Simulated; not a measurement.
# Sc2Ce2Si2, PBE: a self-consistent calculation at fixed positions

Program: an electronic-structure code (development build), plane waves with its own PAW datasets. The cell is strained, with displaced atoms. It was generated, and needn't be a real material.

## Input

Lengths are in Å, energies in eV and positions fractional. Keys for the starting density, mixing and convergence are left out.

```yaml
crystal:
  lattice:
    - [0.049079, 4.383917, -0.033457]
    - [4.363402, 0.049079, 0.018167]
    - [2.172867, 2.277959, -8.121427]
  atoms:
    - { symbol: Sc, position: [0.483964, 0.004074, 0.016741] }
    - { symbol: Sc, position: [0.993359, 0.485316, 0.017915] }
    - { symbol: Ce, position: [0.334276, 0.355053, 0.333311] }
    - { symbol: Ce, position: [0.619565, 0.663747, 0.658934] }
    - { symbol: Si, position: [0.106254, 0.123333, 0.7262] }
    - { symbol: Si, position: [0.881099, 0.851402, 0.265723] }
kpoints:
  mp_grid: { grid: [4, 4, 3], shift: [0.5, 0.5, 0.0] }
magnetization:
  spin_polarized: false
scf:
  occupations: { method: fermi_dirac }
  lower_state_search: "off"
hamiltonian:
  pseudopotentials: { kind: paw }
  xc: pbe
basis:
  ecutwfc: 420
```

## Result

- Free energy: -18697.1845 eV per cell, -3116.1974 eV per atom (its zero depends on the PAW datasets)
- Energy extrapolated to zero smearing: -18696.8632 eV per cell
- Valence electrons: 54
- k-points at the start of the run: 24
- Spin: not polarised

Electrons near each atom are the smooth valence density's integral over a sphere (radii in Å: Sc 1.40, Ce 1.40, Si 1.40). The spheres may overlap, only waves up to 11 Å⁻¹ are summed, and the values aren't ionic charges.

| Atom | Electrons |
|---|---|
| Sc 1 | 9.50 |
| Sc 2 | 9.50 |
| Ce 3 | 9.31 |
| Ce 4 | 9.26 |
| Si 5 | 3.15 |
| Si 6 | 3.27 |

Long-wave Fourier components of the smooth valence density, as its integral over the cell times exp(-iG·r), in electrons:

| h k l | d, Å | Re | Im |
|---|---|---|---|
| 0 0 1 | 8.113 | 8.29 | -2.47 |
| 1 0 1 | 4.247 | -2.47 | -1.20 |
| 0 1 0 | 4.222 | -5.18 | -0.24 |
| 1 0 0 | 4.215 | -5.44 | -1.66 |
| 0 1 1 | 4.204 | -3.01 | -0.34 |
| 0 0 2 | 4.056 | 4.92 | -3.96 |
| 1 0 2 | 3.431 | 7.78 | 1.37 |
| 0 1 -1 | 3.410 | 8.48 | -1.95 |
| 0 1 2 | 3.381 | 8.19 | -1.14 |
| 1 0 -1 | 3.380 | 8.52 | 0.92 |
| 1 1 1 | 3.127 | -1.23 | 1.44 |
| 1 -1 0 | 3.058 | -1.30 | 1.27 |
| 1 1 2 | 2.923 | -18.8 | 0.45 |
| 1 1 0 | 2.913 | -14.6 | -1.46 |

This state isn't known to be the ground state.
